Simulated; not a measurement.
# O8Zn2Pd4Ge2, a composed functional: a self-consistent calculation at fixed positions

Program: an electronic-structure code (development build), plane waves with its own PAW datasets. The cell is a known structure type with other elements put in, at an estimated volume. It was generated, and needn't be a real material.

## Input

Lengths are in Å, energies in eV and positions fractional. Keys for the starting density, mixing and convergence are left out.

```yaml
crystal:
  lattice:
    - [6.915917, 0.0, 0.0]
    - [0.0, 5.444099, 0.0]
    - [0.022916, 0.0, 5.337964]
  atoms:
    - { symbol: O, position: [0.265, 0.773, 0.337] }
    - { symbol: O, position: [0.765, 0.227, 0.837] }
    - { symbol: Zn, position: [0.014, 0.189, 0.004] }
    - { symbol: Zn, position: [0.514, 0.811, 0.504] }
    - { symbol: O, position: [0.737, 0.647, 0.427] }
    - { symbol: O, position: [0.237, 0.353, 0.927] }
    - { symbol: O, position: [0.537, 0.109, 0.391] }
    - { symbol: O, position: [0.037, 0.891, 0.891] }
    - { symbol: Pd, position: [0.75, 0.698, 0.0] }
    - { symbol: Pd, position: [0.25, 0.302, 0.5] }
    - { symbol: Ge, position: [0.261, 0.684, 0.001] }
    - { symbol: Ge, position: [0.761, 0.316, 0.501] }
    - { symbol: O, position: [0.927, 0.167, 0.334] }
    - { symbol: O, position: [0.427, 0.833, 0.834] }
    - { symbol: Pd, position: [0.501, 0.199, 0.012] }
    - { symbol: Pd, position: [0.001, 0.801, 0.512] }
kpoints:
  mp_grid: { grid: [3, 4, 4], shift: [0.5, 0.5, 0.0] }
magnetization:
  spin_polarized: false
scf:
  occupations: { method: fermi_dirac }
  lower_state_search: "off"
hamiltonian:
  pseudopotentials: { kind: paw }
  xc: { exchange: rpbe, correlation: lyp }
basis:
  ecutwfc: 420
```

## Result

- Free energy: -47708.6308 eV per cell, -2981.7894 eV per atom (its zero depends on the PAW datasets)
- Energy extrapolated to zero smearing: -47708.3540 eV per cell
- Valence electrons: 172
- k-points at the start of the run: 14
- Spin: not polarised

Electrons near each atom are the smooth valence density's integral over a sphere (radii in Å: O 0.95, Zn 1.40, Pd 1.40, Ge 1.40). The spheres may overlap, only waves up to 11 Å⁻¹ are summed, and the values aren't ionic charges.

| Atom | Electrons |
|---|---|
| O 1 | 5.71 |
| O 2 | 5.71 |
| Zn 3 | 12.79 |
| Zn 4 | 12.79 |
| O 5 | 5.75 |
| O 6 | 5.75 |
| O 7 | 5.75 |
| O 8 | 5.75 |
| Pd 9 | 16.99 |
| Pd 10 | 16.99 |
| Ge 11 | 14.37 |
| Ge 12 | 14.37 |
| O 13 | 5.85 |
| O 14 | 5.85 |
| Pd 15 | 17.33 |
| Pd 16 | 17.33 |

Long-wave Fourier components of the smooth valence density, as its integral over the cell times exp(-iG·r), in electrons:

| h k l | d, Å | Re | Im |
|---|---|---|---|
| 0 1 0 | 5.444 | 6.96 | 0.00 |
| 1 1 0 | 4.278 | -0.66 | 4.29 |
| 1 -1 0 | 4.278 | 0.66 | -4.29 |
| 1 0 1 | 4.234 | -5.08 | -1.83 |
| 1 0 -1 | 4.217 | -7.19 | -4.29 |
| 0 1 1 | 3.812 | -1.82 | -0.73 |
| 0 1 -1 | 3.812 | 1.82 | -0.73 |
| 2 0 0 | 3.458 | -7.07 | 2.96 |
| 1 1 1 | 3.342 | 1.63 | 3.97 |
| 1 -1 1 | 3.342 | 1.63 | 3.97 |
| 1 1 -1 | 3.334 | 3.06 | 1.64 |
| 1 -1 -1 | 3.334 | 3.06 | 1.64 |
| 2 1 0 | 2.919 | 40.8 | -0.67 |
| 2 -1 0 | 2.919 | 40.8 | -0.67 |

This state isn't known to be the ground state.
